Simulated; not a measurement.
# Bi2PrBrO4, r2SCAN: a self-consistent calculation at fixed positions

Program: an electronic-structure code (development build), plane waves with its own PAW datasets. The cell matches entry 1526509 of the Crystallography Open Database, at 1.028 times its volume per atom.

## Input

Lengths are in Å, energies in eV and positions fractional. Keys for the starting density, mixing and convergence are left out.

```yaml
crystal:
  lattice:
    - [3.97392707, 0.0, 0.0]
    - [0.0, 3.97392707, 0.0]
    - [0.0, 0.0, 9.31639894]
  atoms:
    - { symbol: Bi, position: [0.5, 0.5, 0.7234] }
    - { symbol: Bi, position: [0.5, 0.5, 0.2766] }
    - { symbol: Pr, position: [0.0, 0.0, 0.0] }
    - { symbol: Br, position: [0.0, 0.0, 0.5] }
    - { symbol: O, position: [0.5, 0.0, 0.84] }
    - { symbol: O, position: [0.0, 0.5, 0.84] }
    - { symbol: O, position: [0.5, 0.0, 0.16] }
    - { symbol: O, position: [0.0, 0.5, 0.16] }
kpoints:
  mp_grid: { grid: [5, 5, 2], shift: [0.0, 0.0, 0.0] }
magnetization:
  spin_polarized: false
scf:
  occupations: { method: fermi_dirac }
  lower_state_search: standard
hamiltonian:
  pseudopotentials: { kind: paw }
  xc: r2scan
basis:
  ecutwfc: 500
```

## Result

- Free energy: -36843.0572 eV per cell, -4605.3821 eV per atom (its zero depends on the PAW datasets)
- Energy extrapolated to zero smearing: -36842.8860 eV per cell
- Valence electrons: 74
- k-points at the start of the run: 26 (the crystal's symmetry wasn't imposed)
- Spin: not polarised

Electrons near each atom are the smooth valence density's integral over a sphere (radii in Å: Bi 1.40, Pr 1.40, Br 1.40, O 0.95). The spheres may overlap, only waves up to 11 Å⁻¹ are summed, and the values aren't ionic charges.

| Atom | Electrons |
|---|---|
| Bi 1 | 12.65 |
| Bi 2 | 12.65 |
| Pr 3 | 10.33 |
| Br 4 | 6.09 |
| O 5 | 5.70 |
| O 6 | 5.70 |
| O 7 | 5.70 |
| O 8 | 5.70 |

Long-wave Fourier components of the smooth valence density, as its integral over the cell times exp(-iG·r), in electrons:

| h k l | d, Å | Re | Im |
|---|---|---|---|
| 0 0 1 | 9.316 | 13.2 | 0.00 |
| 0 0 2 | 4.658 | -16.3 | 0.00 |
| 0 1 0 | 3.974 | -7.75 | 0.00 |
| 1 0 0 | 3.974 | -7.75 | 0.00 |
| 0 1 1 | 3.655 | 6.43 | 0.00 |
| 0 1 -1 | 3.655 | 6.43 | 0.00 |
| 1 0 1 | 3.655 | 6.43 | 0.00 |
| 1 0 -1 | 3.655 | 6.43 | 0.00 |
| 0 0 3 | 3.106 | -7.82 | 0.00 |
| 0 1 2 | 3.023 | 23.5 | 0.00 |
| 0 1 -2 | 3.023 | 23.5 | 0.00 |
| 1 0 2 | 3.023 | 23.5 | 0.00 |
| 1 0 -2 | 3.023 | 23.5 | 0.00 |
| 1 1 0 | 2.810 | 4.80 | 0.00 |

This state isn't known to be the ground state.
